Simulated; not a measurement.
# Na2O2Hg, a composed functional: a self-consistent calculation at fixed positions

Program: an electronic-structure code (development build), plane waves with its own PAW datasets. The cell is a known structure type with other elements put in, at an estimated volume, with no exact symmetry. It was generated, and needn't be a real material.

## Input

Lengths are in Å, energies in eV and positions fractional. Keys for the starting density, mixing and convergence are left out.

```yaml
crystal:
  lattice:
    - [-0.0337984, 3.55463963, -0.01322068]
    - [3.35251473, -0.0337984, -0.03552876]
    - [1.72858298, 1.78618083, -6.62493597]
  atoms:
    - { symbol: Na, position: [0.321511, 0.316608, 0.350378] }
    - { symbol: Na, position: [0.670914, 0.691657, 0.644649] }
    - { symbol: O, position: [0.136405, 0.163113, 0.707042] }
    - { symbol: O, position: [0.866016, 0.887394, 0.292907] }
    - { symbol: Hg, position: [0.002096, 0.007861, 0.00831] }
kpoints:
  mp_grid: { grid: [5, 6, 3], shift: [0.0, 0.5, 0.5] }
magnetization:
  spin_polarized: false
scf:
  occupations: { method: fermi_dirac }
  lower_state_search: "off"
hamiltonian:
  pseudopotentials: { kind: paw }
  xc: { exchange: r2scan, correlation: pbe }
basis:
  ecutwfc: 500
```

## Result

- Free energy: -17941.1116 eV per cell, -3588.2223 eV per atom (its zero depends on the PAW datasets)
- Energy extrapolated to zero smearing: -17941.1116 eV per cell
- Valence electrons: 50
- k-points at the start of the run: 45
- Spin: not polarised

Electrons near each atom are the smooth valence density's integral over a sphere (radii in Å: Na 1.40, O 0.95, Hg 1.40). The spheres may overlap, only waves up to 11 Å⁻¹ are summed, and the values aren't ionic charges.

| Atom | Electrons |
|---|---|
| Na 1 | 8.36 |
| Na 2 | 8.35 |
| O 3 | 5.65 |
| O 4 | 5.73 |
| Hg 5 | 18.99 |

Long-wave Fourier components of the smooth valence density, as the integral over the cell of the density times exp(-iG·r), in electrons:

| h k l | d, Å | Re | Im |
|---|---|---|---|
| 0 0 1 | 6.599 | 4.74 | -1.05 |
| 1 0 1 | 3.439 | 13.0 | -1.18 |
| 1 0 0 | 3.425 | 13.9 | -0.38 |
| 0 0 2 | 3.300 | 1.08 | -1.52 |
| 0 1 1 | 3.265 | 11.6 | -2.13 |
| 0 1 0 | 3.232 | 14.0 | -1.49 |
| 1 0 2 | 2.775 | 16.0 | -0.61 |
| 1 0 -1 | 2.754 | 16.5 | 0.61 |
| 0 1 2 | 2.694 | 16.0 | -0.40 |
| 0 1 -1 | 2.639 | 15.9 | 0.71 |
| 1 -1 0 | 2.463 | 29.9 | 2.12 |
| 1 1 1 | 2.415 | 29.3 | -2.21 |
| 1 -1 -1 | 2.315 | 1.36 | 0.37 |
| 1 -1 1 | 2.300 | -0.36 | -0.98 |

This state isn't known to be the ground state.
